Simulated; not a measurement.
# Sn3Li3Pd6, r2SCAN: a self-consistent calculation at fixed positions

Program: an electronic-structure code (development build), plane waves with its own PAW datasets. The cell is a slab in vacuum. It was generated, and needn't be a real material.

## Input

Lengths are in Å, energies in eV and positions fractional. Keys for the starting density, mixing and convergence are left out.

```yaml
crystal:
  lattice:
    - [4.418073, 0.0, 0.0]
    - [-2.227184, 3.831751, 0.0]
    - [0.0, 0.0, 26.69818465]
  atoms:
    - { symbol: Sn, position: [0.04757, 0.956633, 0.31837371] }
    - { symbol: Sn, position: [0.395371, 0.632878, 0.44552748] }
    - { symbol: Sn, position: [0.749088, 0.320063, 0.57457249] }
    - { symbol: Li, position: [0.70267, 0.301337, 0.37994461] }
    - { symbol: Li, position: [0.056366, 0.974081, 0.51336427] }
    - { symbol: Li, position: [0.41878, 0.665762, 0.64428047] }
    - { symbol: Pd, position: [0.394743, 0.65032, 0.34585731] }
    - { symbol: Pd, position: [0.77355, 0.349149, 0.48453265] }
    - { symbol: Pd, position: [0.041115, 0.001725, 0.61232112] }
    - { symbol: Pd, position: [0.031171, 0.945889, 0.41008172] }
    - { symbol: Pd, position: [0.409754, 0.674513, 0.54219991] }
    - { symbol: Pd, position: [0.76088, 0.352035, 0.68162629] }
kpoints:
  mp_grid: { grid: [5, 5, 1], shift: [0.5, 0.0, 0.0] }
magnetization:
  spin_polarized: false
scf:
  occupations: { method: fermi_dirac }
  lower_state_search: "off"
hamiltonian:
  pseudopotentials: { kind: paw }
  xc: r2scan
efield:
  axis: 3
  dipole_correction: true
  amplitude: -0.048
basis:
  ecutwfc: 500
```

## Result

- Free energy: -60649.1678 eV per cell, -5054.0973 eV per atom (its zero depends on the PAW datasets)
- Energy extrapolated to zero smearing: -60649.0844 eV per cell
- Valence electrons: 159
- k-points at the start of the run: 13
- Spin: not polarised

Electrons near each atom are the smooth valence density's integral over a sphere (radii in Å: Sn 1.40, Li 1.40, Pd 1.40). The spheres may overlap, only waves up to 11 Å⁻¹ are summed, and the values aren't ionic charges.

| Atom | Electrons |
|---|---|
| Sn 1 | 12.36 |
| Sn 2 | 12.51 |
| Sn 3 | 12.56 |
| Li 4 | 2.98 |
| Li 5 | 3.12 |
| Li 6 | 2.83 |
| Pd 7 | 17.43 |
| Pd 8 | 17.56 |
| Pd 9 | 17.30 |
| Pd 10 | 17.52 |
| Pd 11 | 17.50 |
| Pd 12 | 17.07 |

Long-wave Fourier components of the smooth valence density, as its integral over the cell times exp(-iG·r), in electrons:

| h k l | d, Å | Re | Im |
|---|---|---|---|
| 0 0 1 | 26.698 | -120 | -3.95 |
| 0 0 2 | 13.349 | 36.9 | 3.60 |
| 0 0 3 | 8.899 | 20.9 | 1.23 |
| 0 0 4 | 6.675 | -22.9 | -6.43 |
| 0 0 5 | 5.340 | -3.22 | 7.10 |
| 0 0 6 | 4.450 | 13.6 | -1.69 |
| 1 -1 0 | 3.835 | -0.04 | 3.40 |
| 0 1 0 | 3.832 | -4.80 | 6.80 |
| 1 0 0 | 3.820 | 8.35 | 6.47 |
| 0 0 7 | 3.814 | 2.25 | -6.11 |
| 1 -1 1 | 3.796 | 11.7 | -22.7 |
| 1 -1 -1 | 3.796 | -8.75 | 11.4 |
| 0 1 1 | 3.793 | 28.8 | -14.2 |
| 0 1 -1 | 3.793 | -17.6 | 1.86 |

This state isn't known to be the ground state.
